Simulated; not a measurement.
# Cl2O2Bi2, PBE: a self-consistent calculation at fixed positions

Program: an electronic-structure code (development build), plane waves with its own PAW datasets. The cell is a known structure type with other elements put in, at an estimated volume. It was generated, and needn't be a real material.

## Input

Lengths are in Å, energies in eV and positions fractional. Keys for the starting density, mixing and convergence are left out.

```yaml
crystal:
  lattice:
    - [4.073032, 0.0, 0.0]
    - [0.0, 4.073032, 0.0]
    - [0.0, 0.0, 6.90379]
  atoms:
    - { symbol: Cl, position: [0.0, 0.5, 0.635] }
    - { symbol: Cl, position: [0.5, 0.0, 0.365] }
    - { symbol: O, position: [0.0, 0.0, 0.0] }
    - { symbol: O, position: [0.5, 0.5, 0.0] }
    - { symbol: Bi, position: [0.0, 0.5, 0.18] }
    - { symbol: Bi, position: [0.5, 0.0, 0.82] }
kpoints:
  mp_grid: { grid: [5, 5, 3], shift: [0.0, 0.0, 0.5] }
magnetization:
  spin_polarized: false
scf:
  occupations: { method: fermi_dirac, width: 0.1163 }
  lower_state_search: "off"
hamiltonian:
  pseudopotentials: { kind: paw }
  xc: pbe
basis:
  ecutwfc: 420
```

## Result

- Free energy: -28089.2705 eV per cell, -4681.5451 eV per atom (its zero depends on the PAW datasets)
- Energy extrapolated to zero smearing: -28089.2705 eV per cell
- Valence electrons: 56
- k-points at the start of the run: 12
- Spin: not polarised

Electrons near each atom are the smooth valence density's integral over a sphere (radii in Å: Cl 1.28, O 0.95, Bi 1.40). The spheres may overlap, only waves up to 11 Å⁻¹ are summed, and the values aren't ionic charges.

| Atom | Electrons |
|---|---|
| Cl 1 | 6.20 |
| Cl 2 | 6.20 |
| O 3 | 5.60 |
| O 4 | 5.60 |
| Bi 5 | 12.51 |
| Bi 6 | 12.51 |

Long-wave Fourier components of the smooth valence density, as its integral over the cell times exp(-iG·r), in electrons:

| h k l | d, Å | Re | Im |
|---|---|---|---|
| 0 0 1 | 6.904 | 14.2 | 0.00 |
| 0 1 1 | 3.508 | 0.00 | 9.90 |
| 0 1 -1 | 3.508 | 0.00 | -9.90 |
| 1 0 1 | 3.508 | 0.00 | -9.90 |
| 1 0 -1 | 3.508 | 0.00 | 9.90 |
| 0 0 2 | 3.452 | -2.72 | 0.00 |
| 1 1 0 | 2.880 | -12.8 | 0.00 |
| 1 -1 0 | 2.880 | -12.8 | 0.00 |
| 1 1 1 | 2.658 | 6.30 | 0.00 |
| 1 1 -1 | 2.658 | 6.30 | 0.00 |
| 1 -1 1 | 2.658 | 6.30 | 0.00 |
| 1 -1 -1 | 2.658 | 6.30 | 0.00 |
| 0 1 2 | 2.633 | 0.00 | 16.0 |
| 0 1 -2 | 2.633 | 0.00 | -16.0 |

This state isn't known to be the ground state.
